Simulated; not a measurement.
# Tl2S4Cr2, r2SCAN +U: a self-consistent calculation at fixed positions

Program: an electronic-structure code (development build), plane waves with its own PAW datasets. The cell is strained, with displaced atoms. It was generated, and needn't be a real material.

## Input

Lengths are in Å, energies in eV and positions fractional. Keys for the starting density, mixing and convergence are left out.

```yaml
crystal:
  lattice:
    - [5.468003, 3.243487, 0.088278]
    - [-1.720695, 3.066866, 0.016216]
    - [1.897078, 1.162791, 7.480259]
  atoms:
    - { symbol: Tl, position: [0.348451, 0.518177, 0.489003], spin: 0.0 }
    - { symbol: Tl, position: [0.831975, 0.069863, 0.495618], spin: 0.0 }
    - { symbol: S, position: [0.117122, 0.528587, 0.165866], spin: 0.0 }
    - { symbol: S, position: [0.620092, 0.007277, 0.159517], spin: 0.0 }
    - { symbol: Cr, position: [0.003489, 0.968969, 0.004716], spin: 3.0 }
    - { symbol: Cr, position: [0.493184, 0.488293, 0.005483], spin: 3.0 }
    - { symbol: S, position: [0.394526, 0.981355, 0.826201], spin: 0.0 }
    - { symbol: S, position: [0.900709, 0.479443, 0.825006], spin: 0.0 }
kpoints:
  mp_grid: { grid: [3, 5, 3], shift: [0.0, 0.5, 0.5] }
magnetization:
  spin_polarized: true
  magnetic_field: 231.36
scf:
  occupations: { method: fermi_dirac, width: 0.0281 }
hamiltonian:
  pseudopotentials: { kind: paw }
  xc: r2scan
  hubbard:
    projectors: all-electron-ortho-atomic
    sites: [{ species: Cr, l: d, u_eff: 6.04 }]
basis:
  ecutwfc: 500
```

## Result

- Free energy: -33305.7967 eV per cell, -4163.2246 eV per atom (its zero depends on the PAW datasets)
- Energy extrapolated to zero smearing: -33305.7954 eV per cell
- Valence electrons: 78
- k-points at the start of the run: 23
- Spin: collinear
- Total spin moment of the cell: about 6.0 μB

Electrons near each atom are the smooth valence density's integral over a sphere (radii in Å: Tl 1.40, S 1.32, Cr 1.40). The spheres may overlap, only waves up to 11 Å⁻¹ are summed, and the values aren't ionic charges. The spin moments are the program's own, from other spheres that don't overlap.

| Atom | Electrons | Spin moment, μB |
|---|---|---|
| Tl 1 | 11.17 | -0.02 |
| Tl 2 | 11.17 | -0.02 |
| S 3 | 5.51 | -0.22 |
| S 4 | 5.47 | -0.23 |
| Cr 5 | 13.38 | 3.08 |
| Cr 6 | 13.33 | 3.19 |
| S 7 | 5.41 | -0.26 |
| S 8 | 5.37 | -0.28 |

Long-wave Fourier components of the smooth valence density, as the integral over the cell of the density times exp(-iG·r), in electrons:

| h k l | d, Å | Re | Im |
|---|---|---|---|
| 0 0 1 | 7.448 | 13.3 | -1.52 |
| 1 0 0 | 6.067 | -0.76 | -0.29 |
| 1 0 1 | 5.590 | 0.61 | -1.00 |
| 1 0 -1 | 4.139 | 0.95 | -1.47 |
| 0 0 2 | 3.724 | 30.0 | -0.26 |
| 1 0 2 | 3.704 | -0.25 | -0.22 |
| 0 1 0 | 3.515 | -0.81 | -0.84 |
| 0 1 1 | 3.190 | 1.01 | 4.03 |
| 0 1 -1 | 3.169 | 0.25 | 3.23 |
| 2 0 1 | 3.158 | 17.1 | -12.5 |
| 1 1 0 | 3.069 | 21.6 | 12.5 |
| 2 0 0 | 3.034 | 14.9 | 12.8 |
| 1 -1 0 | 3.015 | 13.4 | 11.3 |
| 1 1 1 | 3.011 | 11.9 | -7.62 |

This state isn't known to be the ground state.
